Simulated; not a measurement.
# Gd4Pb4Au4, PBE: a self-consistent calculation at fixed positions

Program: an electronic-structure code (development build), plane waves with its own PAW datasets. The cell is strained, with displaced atoms. It was generated, and needn't be a real material.

## Input

Lengths are in Å, energies in eV and positions fractional. Keys for the starting density, mixing and convergence are left out.

```yaml
crystal:
  lattice:
    - [-3.426782, 3.407296, 6.822817]
    - [3.410403, -3.40709, 6.814525]
    - [3.400515, 3.389116, -0.004043]
  atoms:
    - { symbol: Gd, position: [0.248149, 0.247277, 0.963635] }
    - { symbol: Gd, position: [0.250572, 0.738267, 0.523548] }
    - { symbol: Gd, position: [0.753245, 0.240279, 0.513522] }
    - { symbol: Gd, position: [0.762804, 0.748188, 0.010468] }
    - { symbol: Pb, position: [0.984317, 0.005229, 0.015989] }
    - { symbol: Pb, position: [0.998913, 0.496692, 0.501404] }
    - { symbol: Pb, position: [0.500476, 0.011156, 0.518949] }
    - { symbol: Pb, position: [0.492755, 0.505156, 0.001572] }
    - { symbol: Au, position: [0.129729, 0.133664, 0.492025] }
    - { symbol: Au, position: [0.135397, 0.61507, 0.998934] }
    - { symbol: Au, position: [0.628475, 0.125193, 0.983729] }
    - { symbol: Au, position: [0.64193, 0.609002, 0.508691] }
kpoints:
  mp_grid: { grid: [3, 3, 4], shift: [0.0, 0.5, 0.0] }
magnetization:
  spin_polarized: false
scf:
  occupations: { method: fermi_dirac }
  lower_state_search: "off"
hamiltonian:
  pseudopotentials: { kind: paw }
  xc: pbe
basis:
  ecutwfc: 420
```

## Result

- Free energy: -137530.6391 eV per cell, -11460.8866 eV per atom (its zero depends on the PAW datasets)
- Energy extrapolated to zero smearing: -137528.9014 eV per cell
- Valence electrons: 204
- k-points at the start of the run: 19
- Spin: not polarised

Electrons near each atom are the smooth valence density's integral over a sphere (radii in Å: Gd 1.40, Pb 1.40, Au 1.40). The spheres may overlap, only waves up to 11 Å⁻¹ are summed, and the values aren't ionic charges.

| Atom | Electrons |
|---|---|
| Gd 1 | 15.91 |
| Gd 2 | 15.85 |
| Gd 3 | 15.90 |
| Gd 4 | 15.86 |
| Pb 5 | 12.14 |
| Pb 6 | 12.17 |
| Pb 7 | 12.14 |
| Pb 8 | 12.14 |
| Au 9 | 17.99 |
| Au 10 | 18.02 |
| Au 11 | 18.03 |
| Au 12 | 17.96 |

Long-wave Fourier components of the smooth valence density, as its integral over the cell times exp(-iG·r), in electrons:

| h k l | d, Å | Re | Im |
|---|---|---|---|
| 1 0 0 | 7.885 | 2.18 | 1.11 |
| 0 1 0 | 7.873 | -2.79 | -3.97 |
| 1 1 0 | 6.819 | -1.10 | 3.96 |
| 1 -1 0 | 4.827 | -0.26 | 2.02 |
| 0 0 1 | 4.801 | -0.22 | 7.51 |
| 2 1 0 | 4.115 | -1.79 | -0.09 |
| 1 2 0 | 4.110 | -3.29 | 3.91 |
| 1 0 -1 | 4.107 | -3.01 | 3.28 |
| 0 1 1 | 4.102 | 4.14 | 2.37 |
| 0 1 -1 | 4.096 | -1.89 | 2.26 |
| 1 0 1 | 4.094 | 2.18 | -4.55 |
| 2 0 0 | 3.943 | -19.4 | -51.3 |
| 0 2 0 | 3.936 | -9.92 | -62.8 |
| 1 1 -1 | 3.929 | -9.36 | 57.4 |

This state isn't known to be the ground state.
